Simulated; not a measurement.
# YPd2Sn, LDA with spin-orbit coupling: a self-consistent calculation at fixed positions

Program: an electronic-structure code (development build), plane waves with its own PAW datasets. The cell is strained, with displaced atoms. It was generated, and needn't be a real material.

## Input

Lengths are in Å, energies in eV and positions fractional. Keys for the starting density, mixing and convergence are left out.

```yaml
crystal:
  lattice:
    - [0.035341, 3.338394, 3.370152]
    - [3.418616, 0.005566, 3.399927]
    - [3.371785, 3.321338, 0.052397]
  atoms:
    - { symbol: "Y", position: [0.492338, 0.500645, 0.45711] }
    - { symbol: Pd, position: [0.387358, 0.221693, 0.187564], spin: 1, spin_axis: [0.71237, 0.70171, 0.01107] }
    - { symbol: Pd, position: [0.734305, 0.781442, 0.746794], spin: 1, spin_axis: [0.71237, 0.70171, 0.01107] }
    - { symbol: Sn, position: [0.028441, 0.000408, 0.948156] }
kpoints:
  mp_grid: { grid: [5, 5, 5], shift: [0.5, 0.0, 0.0] }
magnetization:
  noncollinear: true
  spin_orbit: true
scf:
  occupations: { method: fermi_dirac, width: 0.1309 }
hamiltonian:
  pseudopotentials: { kind: paw_fr }
  xc: lda
basis:
  ecutwfc: 420
```

## Result

- Free energy: -23324.1204 eV per cell, -5831.0301 eV per atom (its zero depends on the PAW datasets)
- Energy extrapolated to zero smearing: -23324.0651 eV per cell
- Valence electrons: 61
- k-points at the start of the run: 125
- Spin: spinor wavefunctions, with every site's spin moment under 0.01 μB

Electrons near each atom are the smooth valence density's integral over a sphere (radii in Å: Y 1.40, Pd 1.40, Sn 1.40). The spheres may overlap, only waves up to 11 Å⁻¹ are summed, and the values aren't ionic charges.

| Atom | Electrons |
|---|---|
| Y 1 | 9.09 |
| Pd 2 | 17.49 |
| Pd 3 | 17.41 |
| Sn 4 | 12.45 |

Long-wave Fourier components of the smooth valence density, as the integral over the cell of the density times exp(-iG·r), in electrons:

| h k l | d, Å | Re | Im |
|---|---|---|---|
| 1 1 1 | 3.909 | 6.23 | -1.26 |
| 0 1 0 | 3.900 | 8.26 | -0.04 |
| 1 0 0 | 3.855 | -8.90 | 2.67 |
| 0 0 1 | 3.829 | 7.78 | 2.39 |
| 0 1 1 | 3.377 | -8.93 | -0.19 |
| 1 1 0 | 3.358 | -7.67 | 7.95 |
| 1 0 1 | 3.327 | -9.34 | 7.41 |
| 1 2 1 | 2.411 | 28.6 | -1.58 |
| 1 -1 0 | 2.374 | 23.7 | -6.24 |
| 2 1 1 | 2.372 | 23.0 | -7.18 |
| 1 1 2 | 2.366 | 27.2 | 5.32 |
| 0 1 -1 | 2.355 | 27.5 | -6.99 |
| 1 0 -1 | 2.353 | 21.2 | -11.9 |
| 0 2 1 | 2.047 | -5.79 | -0.58 |

This state isn't known to be the ground state.
